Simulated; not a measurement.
# Pr4Sn2S10, PBE: a self-consistent calculation at fixed positions

Program: an electronic-structure code (development build), plane waves with its own PAW datasets. The cell is strained, with displaced atoms. It was generated, and needn't be a real material.

## Input

Lengths are in Å, energies in eV and positions fractional. Keys for the starting density, mixing and convergence are left out.

```yaml
crystal:
  lattice:
    - [7.949044, 0.07448, -0.022438]
    - [0.106817, 11.224407, 0.10971]
    - [-0.011324, 0.038605, 3.93632]
  atoms:
    - { symbol: Pr, position: [0.435638, 0.171511, 0.481299] }
    - { symbol: Pr, position: [0.567316, 0.833379, 0.496442] }
    - { symbol: Pr, position: [0.929598, 0.333723, 0.497558] }
    - { symbol: Pr, position: [0.064818, 0.664084, 0.496036] }
    - { symbol: Sn, position: [0.995341, 0.003233, 0.987533] }
    - { symbol: Sn, position: [0.50191, 0.493989, 0.996408] }
    - { symbol: S, position: [0.813989, 0.074518, 0.492708] }
    - { symbol: S, position: [0.193375, 0.933384, 0.495441] }
    - { symbol: S, position: [0.322585, 0.428034, 0.491123] }
    - { symbol: S, position: [0.687655, 0.572216, 0.486757] }
    - { symbol: S, position: [0.158444, 0.199423, 0.996495] }
    - { symbol: S, position: [0.848493, 0.799579, 0.005777] }
    - { symbol: S, position: [0.642129, 0.301166, 0.018737] }
    - { symbol: S, position: [0.35521, 0.697727, 0.00965] }
    - { symbol: S, position: [0.496162, 0.000232, 0.993651] }
    - { symbol: S, position: [0.998489, 0.501342, 0.999003] }
kpoints:
  mp_grid: { grid: [3, 2, 5], shift: [0.5, 0.0, 0.5] }
magnetization:
  spin_polarized: false
scf:
  occupations: { method: fermi_dirac }
  lower_state_search: "off"
hamiltonian:
  pseudopotentials: { kind: paw }
  xc: pbe
basis:
  ecutwfc: 420
```

## Result

- Free energy: -48827.8622 eV per cell, -3051.7414 eV per atom (its zero depends on the PAW datasets)
- Energy extrapolated to zero smearing: -48826.9153 eV per cell
- Valence electrons: 140
- k-points at the start of the run: 16
- Spin: not polarised

Electrons near each atom are the smooth valence density's integral over a sphere (radii in Å: Pr 1.40, Sn 1.40, S 1.32). The spheres may overlap, only waves up to 11 Å⁻¹ are summed, and the values aren't ionic charges.

| Atom | Electrons |
|---|---|
| Pr 1 | 10.37 |
| Pr 2 | 10.35 |
| Pr 3 | 10.34 |
| Pr 4 | 10.35 |
| Sn 5 | 12.22 |
| Sn 6 | 12.31 |
| S 7 | 5.33 |
| S 8 | 5.28 |
| S 9 | 5.35 |
| S 10 | 5.31 |
| S 11 | 5.34 |
| S 12 | 5.34 |
| S 13 | 5.42 |
| S 14 | 5.33 |
| S 15 | 5.41 |
| S 16 | 5.43 |

Long-wave Fourier components of the smooth valence density, as its integral over the cell times exp(-iG·r), in electrons:

| h k l | d, Å | Re | Im |
|---|---|---|---|
| 0 1 0 | 11.221 | -0.57 | -1.23 |
| 1 0 0 | 7.948 | -1.19 | 0.82 |
| 1 1 0 | 6.545 | 5.46 | 0.51 |
| 1 -1 0 | 6.428 | 6.21 | -0.95 |
| 0 2 0 | 5.611 | 9.59 | 0.06 |
| 1 2 0 | 4.625 | -7.21 | -2.02 |
| 1 -2 0 | 4.543 | 8.91 | 2.10 |
| 2 0 0 | 3.974 | 32.9 | 1.41 |
| 0 0 1 | 3.936 | -3.20 | -1.76 |
| 2 1 0 | 3.768 | 9.33 | -0.04 |
| 0 3 0 | 3.740 | 0.38 | -0.70 |
| 0 1 1 | 3.737 | -0.31 | 0.51 |
| 2 -1 0 | 3.724 | -10.9 | 0.87 |
| 0 1 -1 | 3.691 | 0.72 | -0.91 |

This state isn't known to be the ground state.
